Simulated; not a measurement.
# Ag2K4F8, PBE: a self-consistent calculation at fixed positions

Program: an electronic-structure code (development build), plane waves with its own PAW datasets. The cell is strained, with displaced atoms. It was generated, and needn't be a real material.

## Input

Lengths are in Å, energies in eV and positions fractional. Keys for the starting density, mixing and convergence are left out.

```yaml
crystal:
  lattice:
    - [6.173272, 0.09095, 0.049349]
    - [2.993714, -6.475963, 0.054099]
    - [-0.051376, 0.029984, -6.718316]
  atoms:
    - { symbol: Ag, position: [0.518269, 0.991931, 0.478053] }
    - { symbol: Ag, position: [0.008342, 0.997155, 0.004374] }
    - { symbol: K, position: [0.140207, 0.730201, 0.472284] }
    - { symbol: K, position: [0.328889, 0.288222, 0.967818] }
    - { symbol: K, position: [0.860689, 0.298084, 0.508958] }
    - { symbol: K, position: [0.643524, 0.709473, 0.013935] }
    - { symbol: F, position: [0.670544, 0.673085, 0.423493] }
    - { symbol: F, position: [0.841662, 0.324187, 0.940406] }
    - { symbol: F, position: [0.322345, 0.330572, 0.566588] }
    - { symbol: F, position: [0.161115, 0.661517, 0.074587] }
    - { symbol: F, position: [0.283607, 0.931255, 0.762084] }
    - { symbol: F, position: [0.210133, 0.065262, 0.24236] }
    - { symbol: F, position: [0.722136, 0.067674, 0.245315] }
    - { symbol: F, position: [0.791932, 0.930982, 0.739383] }
kpoints:
  mp_grid: { grid: [3, 3, 3], shift: [0.0, 0.5, 0.0] }
magnetization:
  spin_polarized: false
scf:
  occupations: { method: fermi_dirac }
  lower_state_search: "off"
hamiltonian:
  pseudopotentials: { kind: paw }
  xc: pbe
basis:
  ecutwfc: 420
```

## Result

- Free energy: -27805.8223 eV per cell, -1986.1302 eV per atom (its zero depends on the PAW datasets)
- Energy extrapolated to zero smearing: -27805.7084 eV per cell
- Valence electrons: 130
- k-points at the start of the run: 14
- Spin: not polarised

Electrons near each atom are the smooth valence density's integral over a sphere (radii in Å: Ag 1.40, K 1.40, F 0.96). The spheres may overlap, only waves up to 11 Å⁻¹ are summed, and the values aren't ionic charges.

| Atom | Electrons |
|---|---|
| Ag 1 | 17.82 |
| Ag 2 | 17.82 |
| K 3 | 7.82 |
| K 4 | 7.83 |
| K 5 | 7.82 |
| K 6 | 7.83 |
| F 7 | 6.66 |
| F 8 | 6.64 |
| F 9 | 6.63 |
| F 10 | 6.64 |
| F 11 | 6.63 |
| F 12 | 6.65 |
| F 13 | 6.64 |
| F 14 | 6.63 |

Long-wave Fourier components of the smooth valence density, as its integral over the cell times exp(-iG·r), in electrons:

| h k l | d, Å | Re | Im |
|---|---|---|---|
| 0 0 1 | 6.718 | 0.84 | -3.81 |
| 0 1 0 | 6.519 | 38.8 | 1.39 |
| 1 0 0 | 5.641 | 3.27 | 0.08 |
| 1 1 0 | 5.516 | -1.13 | -1.12 |
| 0 1 -1 | 4.700 | -2.48 | 1.04 |
| 0 1 1 | 4.657 | 2.45 | -3.30 |
| 1 0 -1 | 4.343 | 24.8 | -4.42 |
| 1 1 -1 | 4.301 | 26.0 | -2.95 |
| 1 0 1 | 4.298 | 27.5 | -2.86 |
| 1 1 1 | 4.226 | 25.4 | -2.40 |
| 1 -1 0 | 3.603 | 1.36 | 2.36 |
| 1 2 0 | 3.506 | 0.59 | 1.66 |
| 0 0 2 | 3.359 | 39.6 | 4.34 |
| 0 2 0 | 3.260 | 9.85 | 3.30 |

This state isn't known to be the ground state.
